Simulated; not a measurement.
# Br2Cr4, HSE06: a self-consistent calculation at fixed positions

Program: an electronic-structure code (development build), plane waves with its own PAW datasets. The cell is a known structure type with other elements put in, at an estimated volume. It was generated, and needn't be a real material.

## Input

Lengths are in Å, energies in eV and positions fractional. Keys for the starting density, mixing and convergence are left out.

```yaml
crystal:
  lattice:
    - [0.0, 4.912354, 4.912354]
    - [4.912354, 0.0, 4.912354]
    - [4.912354, 4.912354, 0.0]
  atoms:
    - { symbol: Br, position: [0.0, 0.0, 0.0], spin: 0.0 }
    - { symbol: Br, position: [0.25, 0.25, 0.25], spin: 0.0 }
    - { symbol: Cr, position: [0.625, 0.625, 0.625], spin: 3.0 }
    - { symbol: Cr, position: [0.125, 0.625, 0.625], spin: 3.0 }
    - { symbol: Cr, position: [0.625, 0.625, 0.125], spin: 3.0 }
    - { symbol: Cr, position: [0.625, 0.125, 0.625], spin: 3.0 }
kpoints:
  mp_grid: { grid: [2, 2, 2], shift: [0, 0, 0] }
magnetization:
  spin_polarized: true
scf:
  occupations: { method: fermi_dirac, width: 0.0944 }
  lower_state_search: full
hamiltonian:
  pseudopotentials: { kind: paw }
  xc: hse06
basis:
  ecutwfc: 420
```

## Result

The hybrid ran on the mesh above. Its free energy and density were then corrected to a 3×3×3 mesh, by adding the change that a PBE run showed between the two meshes.

- Free energy: -19071.6895 eV per cell, -3178.6149 eV per atom (its zero depends on the PAW datasets)
- Valence electrons: 70
- Spin: collinear
- Total spin moment of the cell: about 12.0 μB

Electrons near each atom are the smooth valence density's integral over a sphere (radii in Å: Br 1.40, Cr 1.40). The spheres may overlap, only waves up to 11 Å⁻¹ are summed, and the values aren't ionic charges. The spin moments are the program's own, from other spheres that don't overlap.

| Atom | Electrons | Spin moment, μB |
|---|---|---|
| Br 1 | 5.95 | 0.15 |
| Br 2 | 5.95 | 0.15 |
| Cr 3 | 12.63 | -4.43 |
| Cr 4 | 12.71 | 4.86 |
| Cr 5 | 12.71 | 4.86 |
| Cr 6 | 12.71 | 4.86 |

Long-wave Fourier components of the smooth valence density, as its integral over the cell times exp(-iG·r), in electrons:

| h k l | d, Å | Re | Im |
|---|---|---|---|
| 0 0 1 | 5.672 | -11.5 | 11.5 |
| 0 1 0 | 5.672 | -11.5 | 11.5 |
| 1 0 0 | 5.672 | -11.5 | 11.5 |
| 1 1 1 | 5.672 | -11.6 | -11.6 |
| 0 1 1 | 4.912 | 0.00 | 0.06 |
| 1 0 1 | 4.912 | 0.00 | 0.06 |
| 1 1 0 | 4.912 | 0.00 | 0.06 |
| 0 1 -1 | 3.474 | 7.36 | 0.00 |
| 1 0 -1 | 3.474 | 7.36 | 0.00 |
| 1 1 2 | 3.474 | 7.47 | 0.00 |
| 1 2 1 | 3.474 | 7.47 | 0.00 |
| 1 -1 0 | 3.474 | 7.36 | 0.00 |
| 2 1 1 | 3.474 | 7.47 | 0.00 |
| 0 1 2 | 2.962 | 16.0 | 16.0 |

This state isn't known to be the ground state.
